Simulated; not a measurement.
# Rh2YSi2, r2SCAN: a self-consistent calculation at fixed positions

Program: an electronic-structure code (development build), plane waves with its own PAW datasets. The cell matches entry 1539353 of the Crystallography Open Database, at 1.014 times its volume per atom.

## Input

Lengths are in Å, energies in eV and positions fractional. Keys for the starting density, mixing and convergence are left out.

```yaml
crystal:
  lattice:
    - [-2.02093358, 2.02093358, 4.97321463]
    - [2.02093358, -2.02093358, 4.97321463]
    - [2.02093358, 2.02093358, -4.97321463]
  atoms:
    - { symbol: Rh, position: [0.75, 0.25, 0.5] }
    - { symbol: Rh, position: [0.25, 0.75, 0.5] }
    - { symbol: "Y", position: [0.0, 0.0, 0.0] }
    - { symbol: Si, position: [0.375, 0.375, 0.0] }
    - { symbol: Si, position: [0.625, 0.625, 0.0] }
kpoints:
  mp_grid: { grid: [5, 5, 6], shift: [0.5, 0.5, 0.0] }
magnetization:
  spin_polarized: false
scf:
  occupations: { method: fermi_dirac, width: 0.0278 }
  lower_state_search: "off"
hamiltonian:
  pseudopotentials: { kind: paw }
  xc: r2scan
basis:
  ecutwfc: 500
```

## Result

- Free energy: -17974.3903 eV per cell, -3594.8781 eV per atom (its zero depends on the PAW datasets)
- Energy extrapolated to zero smearing: -17974.3867 eV per cell
- Valence electrons: 53
- k-points at the start of the run: 48
- Spin: not polarised

Electrons near each atom are the smooth valence density's integral over a sphere (radii in Å: Rh 1.40, Y 1.40, Si 1.40). The spheres may overlap, only waves up to 11 Å⁻¹ are summed, and the values aren't ionic charges.

| Atom | Electrons |
|---|---|
| Rh 1 | 16.67 |
| Rh 2 | 16.67 |
| Y 3 | 8.84 |
| Si 4 | 3.95 |
| Si 5 | 3.95 |

Long-wave Fourier components of the smooth valence density, as its integral over the cell times exp(-iG·r), in electrons:

| h k l | d, Å | Re | Im |
|---|---|---|---|
| 1 1 -1 | 4.973 | -20.5 | 0.00 |
| 0 1 0 | 3.744 | 4.01 | 0.00 |
| 0 1 -1 | 3.744 | 4.01 | 0.00 |
| 1 0 0 | 3.744 | 4.01 | 0.00 |
| 1 0 -1 | 3.744 | 4.01 | 0.00 |
| 0 0 1 | 2.858 | -13.9 | 0.00 |
| 1 -1 0 | 2.858 | -13.9 | 0.00 |
| 1 2 -2 | 2.563 | 5.13 | 0.00 |
| 1 2 -1 | 2.563 | 5.12 | 0.00 |
| 2 1 -2 | 2.563 | 5.13 | 0.00 |
| 2 1 -1 | 2.563 | 5.12 | 0.00 |
| 2 2 -2 | 2.487 | 20.7 | 0.00 |
| 0 2 -1 | 2.478 | 21.8 | 0.00 |
| 1 1 0 | 2.478 | 21.8 | 0.00 |

This state isn't known to be the ground state.
